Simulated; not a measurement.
# Ba2Ti2Sb2S2, r2SCAN with spin-orbit coupling: a self-consistent calculation at fixed positions

Program: an electronic-structure code (development build), plane waves with its own PAW datasets. The cell is a known structure type with other elements put in, at an estimated volume. It was generated, and needn't be a real material.

## Input

Lengths are in Å, energies in eV and positions fractional. Keys for the starting density, mixing and convergence are left out.

```yaml
crystal:
  lattice:
    - [4.536673, 0.0, 0.0]
    - [0.0, 4.536673, 0.0]
    - [0.0, 0.0, 9.649545]
  atoms:
    - { symbol: Ba, position: [0.25, 0.25, 0.35865] }
    - { symbol: Ba, position: [0.75, 0.75, 0.64135] }
    - { symbol: Ti, position: [0.25, 0.75, 0.0], spin: 1, spin_axis: [-0.09934, 0.65334, -0.75052] }
    - { symbol: Ti, position: [0.75, 0.25, 0.0], spin: 1, spin_axis: [-0.09934, 0.65334, -0.75052] }
    - { symbol: Sb, position: [0.25, 0.25, 0.81486] }
    - { symbol: Sb, position: [0.75, 0.75, 0.18514] }
    - { symbol: S, position: [0.25, 0.75, 0.5] }
    - { symbol: S, position: [0.75, 0.25, 0.5] }
kpoints:
  mp_grid: { grid: [4, 4, 2], shift: [0.5, 0.5, 0.0] }
magnetization:
  noncollinear: true
  spin_orbit: true
scf:
  occupations: { method: gaussian, width: 0.1225 }
hamiltonian:
  pseudopotentials: { kind: paw_fr }
  xc: r2scan
basis:
  ecutwfc: 500
```

## Result

- Free energy: -31701.5750 eV per cell, -3962.6969 eV per atom (its zero depends on the PAW datasets)
- Energy extrapolated to zero smearing: -31701.5545 eV per cell
- Valence electrons: 86
- k-points at the start of the run: 16
- Spin: spinor wavefunctions
- Total spin moment of the cell: about (-0.2, 1.3, -1.5) μB

Electrons near each atom are the smooth valence density's integral over a sphere (radii in Å: Ba 1.40, Ti 1.40, Sb 1.40, S 1.32). The spheres may overlap, only waves up to 11 Å⁻¹ are summed, and the values aren't ionic charges. The spin moments are the program's own, under a smooth weight round each atom that overlaps its neighbours', so an atom can show some of a neighbour's spin and they needn't add up to the total.

| Atom | Electrons | Spin moment (x, y, z), μB |
|---|---|---|
| Ba 1 | 7.67 | 0.00, -0.01, 0.02 |
| Ba 2 | 7.67 | 0.00, -0.01, 0.02 |
| Ti 3 | 10.61 | -0.10, 0.67, -0.77 |
| Ti 4 | 10.61 | -0.10, 0.67, -0.77 |
| Sb 5 | 13.22 | 0.01, -0.06, 0.06 |
| Sb 6 | 13.22 | 0.01, -0.06, 0.06 |
| S 7 | 5.60 | 0.02, -0.13, 0.15 |
| S 8 | 5.60 | 0.02, -0.13, 0.15 |

Long-wave Fourier components of the smooth valence density, as its integral over the cell times exp(-iG·r), in electrons:

| h k l | d, Å | Re | Im |
|---|---|---|---|
| 0 0 1 | 9.649 | 11.3 | 0.00 |
| 0 0 2 | 4.825 | 9.27 | 0.00 |
| 0 1 1 | 4.106 | 11.8 | 0.00 |
| 0 1 -1 | 4.106 | -11.8 | 0.00 |
| 1 0 1 | 4.106 | 11.8 | 0.00 |
| 1 0 -1 | 4.106 | -11.8 | 0.00 |
| 0 1 2 | 3.305 | 22.1 | 0.00 |
| 0 1 -2 | 3.305 | -22.1 | 0.00 |
| 1 0 2 | 3.305 | 22.1 | 0.00 |
| 1 0 -2 | 3.305 | -22.1 | 0.00 |
| 0 0 3 | 3.216 | -1.48 | 0.00 |
| 1 1 0 | 3.208 | -5.35 | 0.00 |
| 1 -1 0 | 3.208 | 5.35 | 0.00 |
| 1 1 1 | 3.044 | 6.26 | 0.00 |

This state isn't known to be the ground state.
